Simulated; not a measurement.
# Rh4La2, a composed functional: a self-consistent calculation at fixed positions

Program: an electronic-structure code (development build), plane waves with its own PAW datasets. The cell is a slab in vacuum. It was generated, and needn't be a real material.

## Input

Lengths are in Å, energies in eV and positions fractional. Keys for the starting density, mixing and convergence are left out.

```yaml
crystal:
  lattice:
    - [5.537544, 0.0, 0.0]
    - [2.693114, 4.668449, 0.0]
    - [0.0, 0.0, 19.84955436]
  atoms:
    - { symbol: Rh, position: [0.693175, 0.723355, 0.4282212] }
    - { symbol: Rh, position: [0.693012, 0.20662, 0.43682505] }
    - { symbol: Rh, position: [0.177204, 0.708467, 0.42955241] }
    - { symbol: Rh, position: [0.842987, 0.887099, 0.54340207] }
    - { symbol: La, position: [0.196892, 0.207831, 0.51949538] }
    - { symbol: La, position: [0.494038, 0.548844, 0.5717788] }
kpoints:
  mp_grid: { grid: [4, 4, 1], shift: [0.0, 0.0, 0.0] }
magnetization:
  spin_polarized: false
scf:
  occupations: { method: fermi_dirac }
  lower_state_search: "off"
hamiltonian:
  pseudopotentials: { kind: paw }
  xc: { exchange: r2scan, correlation: pbe }
efield:
  axis: 3
  dipole_correction: true
basis:
  ecutwfc: 500
```

## Result

- Free energy: -38183.8648 eV per cell, -6363.9775 eV per atom (its zero depends on the PAW datasets)
- Energy extrapolated to zero smearing: -38183.7388 eV per cell
- Valence electrons: 90
- k-points at the start of the run: 10
- Spin: not polarised

Electrons near each atom are the smooth valence density's integral over a sphere (radii in Å: Rh 1.40, La 1.40). The spheres may overlap, only waves up to 11 Å⁻¹ are summed, and the values aren't ionic charges.

| Atom | Electrons |
|---|---|
| Rh 1 | 16.09 |
| Rh 2 | 16.17 |
| Rh 3 | 16.09 |
| Rh 4 | 16.19 |
| La 5 | 8.26 |
| La 6 | 8.25 |

Long-wave Fourier components of the smooth valence density, as the integral over the cell of the density times exp(-iG·r), in electrons:

| h k l | d, Å | Re | Im |
|---|---|---|---|
| 0 0 1 | 19.850 | -82.3 | -10.6 |
| 0 0 2 | 9.925 | 61.4 | 18.4 |
| 0 0 3 | 6.617 | -33.3 | -21.4 |
| 0 0 4 | 4.962 | 5.28 | 18.8 |
| 1 0 0 | 4.797 | -0.43 | 18.7 |
| 1 1 0 | 4.729 | 8.78 | 18.8 |
| 0 1 0 | 4.668 | 3.89 | 18.3 |
| 1 0 1 | 4.662 | 2.77 | -16.2 |
| 1 0 -1 | 4.662 | -3.18 | -17.9 |
| 1 1 1 | 4.600 | -6.12 | -19.4 |
| 1 1 -1 | 4.600 | -8.94 | -15.5 |
| 0 1 1 | 4.545 | -0.47 | -14.6 |
| 0 1 -1 | 4.545 | -8.19 | -17.6 |
| 1 0 2 | 4.319 | -3.27 | 10.7 |

This state isn't known to be the ground state.
